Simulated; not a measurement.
# Ag2, r2SCAN: a self-consistent calculation at fixed positions

Program: an electronic-structure code (development build), plane waves with its own PAW datasets. The system is an isolated atom, molecule or cluster in a periodic box.

## Input

Lengths are in Å, energies in eV and positions fractional. Keys for the starting density, mixing and convergence are left out.

```yaml
crystal:
  lattice:
    - [10.803823, 0.0, 0.0]
    - [0.0, 10.803823, 0.0]
    - [0.0, 0.0, 10.803823]
  atoms:
    - { symbol: Ag, position: [0.5, 0.5, 0.38339131], spin: 1.0 }
    - { symbol: Ag, position: [0.5, 0.5, 0.61660869], spin: 1.0 }
kpoints:
  mp_grid: { grid: [1, 1, 1], shift: [0.0, 0.0, 0.0] }
magnetization:
  spin_polarized: true
scf:
  occupations: { method: fermi_dirac }
hamiltonian:
  pseudopotentials: { kind: paw }
  xc: r2scan
basis:
  ecutwfc: 500
```

## Result

- Free energy: -15203.8883 eV per cell, -7601.9441 eV per atom (its zero depends on the PAW datasets)
- Energy extrapolated to zero smearing: -15203.8883 eV per cell
- Valence electrons: 38
- k-points at the start of the run: 1
- Spin: collinear, with every site's spin moment under 0.01 μB

Electrons near each atom are the smooth valence density's integral over a sphere (radii in Å: Ag 1.40). The spheres may overlap, only waves up to 11 Å⁻¹ are summed, and the values aren't ionic charges.

| Atom | Electrons |
|---|---|
| Ag 1 | 17.93 |
| Ag 2 | 17.93 |

Long-wave Fourier components of the smooth valence density, as its integral over the cell times exp(-iG·r), in electrons:

| h k l | d, Å | Re | Im |
|---|---|---|---|
| 0 0 1 | 10.804 | -27.5 | 0.00 |
| 0 1 0 | 10.804 | -36.6 | 0.00 |
| 1 0 0 | 10.804 | -36.6 | 0.00 |
| 0 1 1 | 7.639 | 26.5 | 0.00 |
| 0 1 -1 | 7.639 | 26.5 | 0.00 |
| 1 0 1 | 7.639 | 26.5 | 0.00 |
| 1 0 -1 | 7.639 | 26.5 | 0.00 |
| 1 1 0 | 7.639 | 35.4 | 0.00 |
| 1 -1 0 | 7.639 | 35.4 | 0.00 |
| 1 1 1 | 6.238 | -25.6 | 0.00 |
| 1 1 -1 | 6.238 | -25.6 | 0.00 |
| 1 -1 1 | 6.238 | -25.6 | 0.00 |
| 1 -1 -1 | 6.238 | -25.6 | 0.00 |
| 0 0 2 | 5.402 | 3.89 | 0.00 |

This state isn't known to be the ground state.
